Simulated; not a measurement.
# Cu2O4H4, PBEsol: a self-consistent calculation at fixed positions

Program: an electronic-structure code (development build), plane waves with its own PAW datasets. The cell is strained, with displaced atoms. It was generated, and needn't be a real material.

## Input

Lengths are in Å, energies in eV and positions fractional. Keys for the starting density, mixing and convergence are left out.

```yaml
crystal:
  lattice:
    - [2.960827, -0.035085, 0.033616]
    - [1.543468, -5.183117, 0.068751]
    - [-0.059957, 0.05155, -5.090995]
  atoms:
    - { symbol: Cu, position: [0.186036, 0.629334, 0.747732] }
    - { symbol: Cu, position: [0.816505, 0.363227, 0.250157] }
    - { symbol: O, position: [0.580967, 0.877729, 0.758624] }
    - { symbol: O, position: [0.484236, 0.119698, 0.258745] }
    - { symbol: O, position: [0.778765, 0.409186, 0.815695] }
    - { symbol: O, position: [0.224795, 0.59311, 0.317814] }
    - { symbol: H, position: [0.509911, 0.002267, 0.572696] }
    - { symbol: H, position: [0.472194, 0.017661, 0.091808] }
    - { symbol: H, position: [0.883552, 0.206027, 0.799671] }
    - { symbol: H, position: [0.10653, 0.769107, 0.300566] }
kpoints:
  mp_grid: { grid: [6, 4, 4], shift: [0.0, 0.0, 0.0] }
magnetization:
  spin_polarized: false
scf:
  occupations: { method: tetrahedron }
  lower_state_search: "off"
hamiltonian:
  pseudopotentials: { kind: paw }
  xc: pbesol
basis:
  ecutwfc: 420
```

## Result

- Free energy: -15480.1689 eV per cell, -1548.0169 eV per atom (its zero depends on the PAW datasets)
- Valence electrons: 66
- k-points at the start of the run: 52
- Spin: not polarised

Electrons near each atom are the smooth valence density's integral over a sphere (radii in Å: Cu 1.40, O 0.95, H 0.66). The spheres may overlap, only waves up to 11 Å⁻¹ are summed, and the values aren't ionic charges.

| Atom | Electrons |
|---|---|
| Cu 1 | 19.30 |
| Cu 2 | 19.28 |
| O 3 | 5.69 |
| O 4 | 5.81 |
| O 5 | 5.79 |
| O 6 | 5.91 |
| H 7 | 0.69 |
| H 8 | 0.96 |
| H 9 | 0.85 |
| H 10 | 1.19 |

Long-wave Fourier components of the smooth valence density, as its integral over the cell times exp(-iG·r), in electrons:

| h k l | d, Å | Re | Im |
|---|---|---|---|
| 0 1 0 | 5.164 | -22.4 | -0.47 |
| 0 0 1 | 5.089 | -0.38 | -0.06 |
| 0 1 -1 | 3.661 | 24.1 | -1.82 |
| 0 1 1 | 3.589 | -23.6 | -3.01 |
| 1 1 0 | 2.863 | 7.32 | 1.76 |
| 1 0 0 | 2.827 | 4.47 | 1.50 |
| 0 2 0 | 2.582 | 0.98 | -0.43 |
| 0 0 2 | 2.545 | -39.9 | 6.11 |
| 1 1 -1 | 2.525 | 13.7 | -2.38 |
| 1 0 -1 | 2.489 | -14.4 | 3.07 |
| 1 1 1 | 2.466 | -13.9 | -4.38 |
| 1 0 1 | 2.455 | 14.3 | 3.78 |
| 0 2 -1 | 2.321 | -12.1 | 1.93 |
| 0 1 -2 | 2.301 | 15.7 | 4.48 |

This state isn't known to be the ground state.
